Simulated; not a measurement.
# Co2B2Ho, r2SCAN: a self-consistent calculation at fixed positions

Program: an electronic-structure code (development build), plane waves with its own PAW datasets. The cell is strained, with displaced atoms. It was generated, and needn't be a real material.

## Input

Lengths are in Å, energies in eV and positions fractional. Keys for the starting density, mixing and convergence are left out.

```yaml
crystal:
  lattice:
    - [-0.000702, 3.542068, -0.000577]
    - [3.378095, -0.000702, -0.070535]
    - [1.780556, 1.771434, -4.6626]
  atoms:
    - { symbol: Co, position: [0.749207, 0.268126, 0.491643] }
    - { symbol: Co, position: [0.255867, 0.760056, 0.485988] }
    - { symbol: B, position: [0.374235, 0.373792, 0.245979] }
    - { symbol: B, position: [0.630266, 0.635777, 0.754716] }
    - { symbol: Ho, position: [0.00692, 0.023933, 0.991526] }
kpoints:
  mp_grid: { grid: [5, 6, 4], shift: [0.0, 0.5, 0.5] }
magnetization:
  spin_polarized: false
scf:
  occupations: { method: fermi_dirac }
  lower_state_search: standard
hamiltonian:
  pseudopotentials: { kind: paw }
  xc: r2scan
basis:
  ecutwfc: 500
```

## Result

- Free energy: -21905.9023 eV per cell, -4381.1805 eV per atom (its zero depends on the PAW datasets)
- Energy extrapolated to zero smearing: -21905.7071 eV per cell
- Valence electrons: 61
- k-points at the start of the run: 60
- Spin: not polarised

Electrons near each atom are the smooth valence density's integral over a sphere (radii in Å: Co 1.39, B 1.15, Ho 1.40). The spheres may overlap, only waves up to 11 Å⁻¹ are summed, and the values aren't ionic charges.

| Atom | Electrons |
|---|---|
| Co 1 | 17.45 |
| Co 2 | 17.48 |
| B 3 | 3.02 |
| B 4 | 2.91 |
| Ho 5 | 19.10 |

Long-wave Fourier components of the smooth valence density, as its integral over the cell times exp(-iG·r), in electrons:

| h k l | d, Å | Re | Im |
|---|---|---|---|
| 0 0 1 | 4.624 | -12.6 | -1.19 |
| 1 0 1 | 3.308 | 12.1 | 0.18 |
| 1 0 0 | 3.307 | 11.6 | -0.59 |
| 0 1 1 | 3.214 | 12.9 | -1.33 |
| 0 1 0 | 3.131 | 11.2 | -1.99 |
| 1 -1 0 | 2.444 | -8.97 | -0.38 |
| 1 1 1 | 2.443 | -9.09 | -0.93 |
| 1 0 2 | 2.326 | 12.4 | 0.71 |
| 1 0 -1 | 2.325 | 12.9 | -1.15 |
| 0 1 2 | 2.324 | 10.7 | -0.58 |
| 0 0 2 | 2.312 | 30.3 | 4.18 |
| 0 1 -1 | 2.232 | 11.5 | -2.18 |
| 1 -1 -1 | 2.188 | 30.9 | 0.61 |
| 1 1 2 | 2.187 | 30.9 | -0.17 |

This state isn't known to be the ground state.
